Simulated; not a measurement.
# Ge4Ca2Be4, r2SCAN: a self-consistent calculation at fixed positions

Program: an electronic-structure code (development build), plane waves with its own PAW datasets. The cell is strained, with displaced atoms. It was generated, and needn't be a real material.

## Input

Lengths are in Å, energies in eV and positions fractional. Keys for the starting density, mixing and convergence are left out.

```yaml
crystal:
  lattice:
    - [4.095317, -0.044481, -0.01194]
    - [-0.044481, 4.059996, -0.020417]
    - [-0.029464, -0.050383, 10.150843]
  atoms:
    - { symbol: Ge, position: [0.250513, 0.245622, 0.36272] }
    - { symbol: Ge, position: [0.749677, 0.742221, 0.633125] }
    - { symbol: Ca, position: [0.259043, 0.239021, 0.750225] }
    - { symbol: Ca, position: [0.762592, 0.743609, 0.251556] }
    - { symbol: Be, position: [0.241433, 0.246588, 0.109135] }
    - { symbol: Be, position: [0.757917, 0.751257, 0.894577] }
    - { symbol: Ge, position: [0.75315, 0.246869, 0.996994] }
    - { symbol: Ge, position: [0.260787, 0.758611, 0.999139] }
    - { symbol: Be, position: [0.762996, 0.252285, 0.500191] }
    - { symbol: Be, position: [0.25935, 0.764222, 0.500629] }
kpoints:
  mp_grid: { grid: [5, 5, 2], shift: [0.0, 0.5, 0.5] }
magnetization:
  spin_polarized: false
scf:
  occupations: { method: fermi_dirac, width: 0.0445 }
  lower_state_search: "off"
hamiltonian:
  pseudopotentials: { kind: paw }
  xc: r2scan
basis:
  ecutwfc: 500
```

## Result

- Free energy: -21230.6540 eV per cell, -2123.0654 eV per atom (its zero depends on the PAW datasets)
- Energy extrapolated to zero smearing: -21230.6510 eV per cell
- Valence electrons: 84
- k-points at the start of the run: 25
- Spin: not polarised

Electrons near each atom are the smooth valence density's integral over a sphere (radii in Å: Ge 1.40, Ca 1.40, Be 1.31). The spheres may overlap, only waves up to 11 Å⁻¹ are summed, and the values aren't ionic charges.

| Atom | Electrons |
|---|---|
| Ge 1 | 13.06 |
| Ge 2 | 13.07 |
| Ca 3 | 8.48 |
| Ca 4 | 8.48 |
| Be 5 | 2.02 |
| Be 6 | 2.06 |
| Ge 7 | 13.17 |
| Ge 8 | 13.17 |
| Be 9 | 1.73 |
| Be 10 | 1.73 |

Long-wave Fourier components of the smooth valence density, as its integral over the cell times exp(-iG·r), in electrons:

| h k l | d, Å | Re | Im |
|---|---|---|---|
| 0 0 1 | 10.150 | 8.25 | 0.07 |
| 0 0 2 | 5.075 | 8.58 | 0.66 |
| 1 0 0 | 4.095 | -0.30 | 0.02 |
| 0 1 0 | 4.059 | 0.90 | -0.01 |
| 1 0 -1 | 3.805 | 4.19 | 0.65 |
| 1 0 1 | 3.789 | -5.05 | -1.16 |
| 0 1 -1 | 3.782 | 5.22 | -0.38 |
| 0 1 1 | 3.756 | -3.37 | -0.18 |
| 0 0 3 | 3.383 | 35.9 | 1.46 |
| 1 0 -2 | 3.196 | -18.9 | 0.59 |
| 0 1 -2 | 3.186 | -18.2 | -0.23 |
| 1 0 2 | 3.178 | 17.7 | 0.57 |
| 0 1 2 | 3.155 | 19.3 | 1.29 |
| 1 -1 0 | 2.915 | 10.8 | -1.55 |

This state isn't known to be the ground state.
